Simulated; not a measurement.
# EuO, r2SCAN: a self-consistent calculation at fixed positions

Program: an electronic-structure code (development build), plane waves with its own PAW datasets. The cell is a known structure type with other elements put in, then strained and with its atoms displaced. It was generated, and needn't be a real material.

## Input

Lengths are in Å, energies in eV and positions fractional. Keys for the starting density, mixing and convergence are left out.

```yaml
crystal:
  lattice:
    - [0.005905, 2.65356, 2.662119]
    - [2.667329, -0.004097, 2.67212]
    - [2.660543, 2.656776, 0.002689]
  atoms:
    - { symbol: Eu, position: [0.056665, 0.062297, 0.973893] }
    - { symbol: O, position: [0.567605, 0.474097, 0.44633] }
kpoints:
  mp_grid: { grid: [6, 6, 6], shift: [0.0, 0.5, 0.0] }
magnetization:
  spin_polarized: false
scf:
  occupations: { method: fermi_dirac, width: 0.0103 }
  lower_state_search: standard
hamiltonian:
  pseudopotentials: { kind: paw }
  xc: r2scan
basis:
  ecutwfc: 500
```

## Result

- Free energy: -9344.2941 eV per cell, -4672.1470 eV per atom (its zero depends on the PAW datasets)
- Energy extrapolated to zero smearing: -9344.2929 eV per cell
- Valence electrons: 23
- k-points at the start of the run: 108
- Spin: not polarised

Electrons near each atom are the smooth valence density's integral over a sphere (radii in Å: Eu 1.40, O 0.95). The spheres may overlap, only waves up to 11 Å⁻¹ are summed, and the values aren't ionic charges.

| Atom | Electrons |
|---|---|
| Eu 1 | 14.78 |
| O 2 | 5.61 |

Long-wave Fourier components of the smooth valence density, as the integral over the cell of the density times exp(-iG·r), in electrons:

| h k l | d, Å | Re | Im |
|---|---|---|---|
| 0 1 0 | 3.081 | 4.60 | -4.54 |
| 1 1 1 | 3.075 | 3.66 | -5.80 |
| 0 0 1 | 3.071 | 5.39 | 0.08 |
| 1 0 0 | 3.066 | 5.04 | -1.54 |
| 1 1 0 | 2.666 | 10.4 | -6.99 |
| 0 1 1 | 2.661 | 12.1 | 0.07 |
| 1 0 1 | 2.657 | 12.7 | -2.01 |
| 1 2 1 | 1.888 | 5.69 | -3.79 |
| 0 1 -1 | 1.885 | 7.25 | -3.30 |
| 1 -1 0 | 1.881 | 7.60 | -1.34 |
| 1 1 2 | 1.880 | 7.37 | -1.06 |
| 2 1 1 | 1.879 | 5.71 | -5.23 |
| 1 0 -1 | 1.879 | 6.59 | -4.51 |
| 1 2 0 | 1.610 | -0.37 | -3.34 |

This state isn't known to be the ground state. Spin polarisation was switched off, and a magnetic state may lie much lower.
